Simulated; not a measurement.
# LiSnCa, r2SCAN with spin-orbit coupling: a self-consistent calculation at fixed positions

Program: an electronic-structure code (development build), plane waves with its own PAW datasets. The cell is a known structure type with other elements put in, at an estimated volume. It was generated, and needn't be a real material.

## Input

Lengths are in Å, energies in eV and positions fractional. Keys for the starting density, mixing and convergence are left out.

```yaml
crystal:
  lattice:
    - [0.0, 3.326952, 3.326952]
    - [3.326952, 0.0, 3.326952]
    - [3.326952, 3.326952, 0.0]
  atoms:
    - { symbol: Li, position: [0.5, 0.5, 0.5] }
    - { symbol: Sn, position: [0.0, 0.0, 0.0] }
    - { symbol: Ca, position: [0.25, 0.25, 0.25] }
kpoints:
  mp_grid: { grid: [5, 5, 5], shift: [0.0, 0.0, 0.0] }
magnetization:
  noncollinear: true
  spin_orbit: true
scf:
  occupations: { method: fermi_dirac }
hamiltonian:
  pseudopotentials: { kind: paw_fr }
  xc: r2scan
basis:
  ecutwfc: 500
```

## Result

- Free energy: -8054.1717 eV per cell, -2684.7239 eV per atom (its zero depends on the PAW datasets)
- Energy extrapolated to zero smearing: -8054.1182 eV per cell
- Valence electrons: 27
- k-points at the start of the run: 10
- Spin: spinor wavefunctions, with every site's spin moment under 0.01 μB

Electrons near each atom are the smooth valence density's integral over a sphere (radii in Å: Li 1.40, Sn 1.40, Ca 1.40). The spheres may overlap, only waves up to 11 Å⁻¹ are summed, and the values aren't ionic charges.

| Atom | Electrons |
|---|---|
| Li 1 | 2.54 |
| Sn 2 | 12.43 |
| Ca 3 | 8.63 |

Long-wave Fourier components of the smooth valence density, as the integral over the cell of the density times exp(-iG·r), in electrons:

| h k l | d, Å | Re | Im |
|---|---|---|---|
| 0 0 1 | 3.842 | 7.85 | -6.62 |
| 0 1 0 | 3.842 | 7.85 | -6.62 |
| 1 0 0 | 3.842 | 7.85 | -6.62 |
| 1 1 1 | 3.842 | 7.85 | 6.62 |
| 0 1 1 | 3.327 | 4.69 | 0.00 |
| 1 0 1 | 3.327 | 4.69 | 0.00 |
| 1 1 0 | 3.327 | 4.69 | 0.00 |
| 0 1 -1 | 2.353 | 12.4 | 0.00 |
| 1 0 -1 | 2.353 | 12.4 | 0.00 |
| 1 1 2 | 2.353 | 12.4 | 0.00 |
| 1 2 1 | 2.353 | 12.4 | 0.00 |
| 1 -1 0 | 2.353 | 12.4 | 0.00 |
| 2 1 1 | 2.353 | 12.4 | 0.00 |
| 0 1 2 | 2.006 | 3.67 | 3.62 |

This state isn't known to be the ground state.
